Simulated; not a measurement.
# CdNi2S4, PBEsol +U: a self-consistent calculation at fixed positions

Program: an electronic-structure code (development build), plane waves with its own PAW datasets. The cell is a known structure type with other elements put in, at an estimated volume. It was generated, and needn't be a real material.

## Input

Lengths are in Å, energies in eV and positions fractional. Keys for the starting density, mixing and convergence are left out.

```yaml
crystal:
  lattice:
    - [0.0, 5.33066359, 0.0]
    - [5.33066359, 0.0, 0.0]
    - [2.66533129, 2.66533129, -4.95243111]
  atoms:
    - { symbol: Cd, position: [0.0, 0.0, 0.0], spin: 0.0 }
    - { symbol: Ni, position: [0.5, 0.5, 0.0], spin: 2.0 }
    - { symbol: Ni, position: [0.75, 0.25, 0.5], spin: -2.0 }
    - { symbol: S, position: [0.4049, 0.4092, 0.7252], spin: 0.0 }
    - { symbol: S, position: [0.5908, 0.1301, 0.2748], spin: 0.0 }
    - { symbol: S, position: [0.8699, 0.8656, 0.7252], spin: 0.0 }
    - { symbol: S, position: [0.1344, 0.5951, 0.2748], spin: 0.0 }
  symmetry: { detect: false, time_reversal: true }
kpoints:
  mp_grid: { grid: [4, 4, 4], shift: [0.0, 0.0, 0.0] }
magnetization:
  spin_polarized: true
scf:
  occupations: { method: cold, width: 0.0128 }
  lower_state_search: "off"
hamiltonian:
  pseudopotentials: { kind: paw }
  xc: pbesol
  hubbard:
    projectors: all-electron-ortho-atomic
    sites: [{ species: Ni, l: d, u: 5.18, j: 0.79 }]
basis:
  ecutwfc: 420
```

## Result

- Free energy: -23330.5195 eV per cell, -3332.9314 eV per atom (its zero depends on the PAW datasets)
- Energy extrapolated to zero smearing: -23330.5195 eV per cell
- Valence electrons: 80
- k-points at the start of the run: 36
- Spin: collinear
- Total spin moment of the cell: about 0.0 μB

Electrons near each atom are the smooth valence density's integral over a sphere (radii in Å: Cd 1.40, Ni 1.38, S 1.32). The spheres may overlap, only waves up to 11 Å⁻¹ are summed, and the values aren't ionic charges. The spin moments are the program's own, from other spheres that don't overlap.

| Atom | Electrons | Spin moment, μB |
|---|---|---|
| Cd 1 | 18.98 | 0.00 |
| Ni 2 | 17.90 | 1.20 |
| Ni 3 | 17.90 | -1.19 |
| S 4 | 5.34 | 0.00 |
| S 5 | 5.33 | -0.01 |
| S 6 | 5.34 | 0.00 |
| S 7 | 5.33 | -0.01 |

Long-wave Fourier components of the smooth valence density, as its integral over the cell times exp(-iG·r), in electrons:

| h k l | d, Å | Re | Im |
|---|---|---|---|
| 0 0 1 | 4.952 | 14.2 | 0.01 |
| 0 1 0 | 4.694 | -0.50 | -15.6 |
| 1 0 0 | 4.694 | -0.50 | 15.6 |
| 0 1 1 | 4.694 | -0.50 | 15.6 |
| 1 0 1 | 4.694 | -0.50 | -15.6 |
| 1 -1 0 | 3.769 | 15.4 | 0.00 |
| 1 1 1 | 3.769 | 15.4 | 0.00 |
| 1 1 0 | 2.999 | 40.4 | 10.1 |
| 1 -1 1 | 2.999 | 40.4 | 10.0 |
| 1 -1 -1 | 2.999 | 40.4 | -10.0 |
| 1 1 2 | 2.999 | 40.4 | -10.1 |
| 0 1 -1 | 2.807 | 0.73 | 13.0 |
| 1 0 -1 | 2.807 | 0.73 | -13.1 |
| 0 1 2 | 2.807 | 0.73 | -13.0 |

This state isn't known to be the ground state.
